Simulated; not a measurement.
# CeCr2O6, PBEsol: a self-consistent calculation at fixed positions

Program: an electronic-structure code (development build), plane waves with its own PAW datasets. The cell is a known structure type with other elements put in, at an estimated volume. It was generated, and needn't be a real material.

## Input

Lengths are in Å, energies in eV and positions fractional. Keys for the starting density, mixing and convergence are left out.

```yaml
crystal:
  lattice:
    - [5.108908, 0.0, 0.0]
    - [-2.554454, 4.424447, 0.0]
    - [0.0, 0.0, 4.732138]
  atoms:
    - { symbol: Ce, position: [0.0, 0.0, 0.0] }
    - { symbol: Cr, position: [0.3333, 0.6667, 0.5] }
    - { symbol: Cr, position: [0.6667, 0.3333, 0.5] }
    - { symbol: O, position: [0.341, 0.0, 0.2664] }
    - { symbol: O, position: [0.0, 0.341, 0.2664] }
    - { symbol: O, position: [0.659, 0.659, 0.2664] }
    - { symbol: O, position: [0.0, 0.659, 0.7336] }
    - { symbol: O, position: [0.659, 0.0, 0.7336] }
    - { symbol: O, position: [0.341, 0.341, 0.7336] }
kpoints:
  mp_grid: { grid: [4, 4, 4], shift: [0.0, 0.0, 0.5] }
magnetization:
  spin_polarized: false
scf:
  occupations: { method: fermi_dirac }
  lower_state_search: "off"
hamiltonian:
  pseudopotentials: { kind: paw }
  xc: pbesol
basis:
  ecutwfc: 420
```

## Result

- Free energy: -16551.5171 eV per cell, -1839.0575 eV per atom (its zero depends on the PAW datasets)
- Energy extrapolated to zero smearing: -16551.3248 eV per cell
- Valence electrons: 76
- k-points at the start of the run: 20
- Spin: not polarised

Electrons near each atom are the smooth valence density's integral over a sphere (radii in Å: Ce 1.40, Cr 1.40, O 0.95). The spheres may overlap, only waves up to 11 Å⁻¹ are summed, and the values aren't ionic charges.

| Atom | Electrons |
|---|---|
| Ce 1 | 9.82 |
| Cr 2 | 13.84 |
| Cr 3 | 13.84 |
| O 4 | 5.64 |
| O 5 | 5.64 |
| O 6 | 5.64 |
| O 7 | 5.64 |
| O 8 | 5.64 |
| O 9 | 5.64 |

Long-wave Fourier components of the smooth valence density, as its integral over the cell times exp(-iG·r), in electrons:

| h k l | d, Å | Re | Im |
|---|---|---|---|
| 0 0 1 | 4.732 | -18.4 | 0.00 |
| 0 1 0 | 4.424 | -4.65 | 0.00 |
| 1 0 0 | 4.424 | -4.65 | 0.00 |
| 1 -1 0 | 4.424 | -4.66 | 0.00 |
| 0 1 1 | 3.232 | 14.8 | 0.00 |
| 0 1 -1 | 3.232 | 14.8 | 0.00 |
| 1 0 1 | 3.232 | 14.8 | 0.00 |
| 1 0 -1 | 3.232 | 14.8 | 0.00 |
| 1 -1 1 | 3.232 | 14.8 | 0.00 |
| 1 -1 -1 | 3.232 | 14.8 | 0.00 |
| 1 1 0 | 2.554 | 7.97 | 0.00 |
| 1 -2 0 | 2.554 | 7.97 | 0.00 |
| 2 -1 0 | 2.554 | 7.97 | 0.00 |
| 0 0 2 | 2.366 | -3.31 | 0.00 |

This state isn't known to be the ground state.
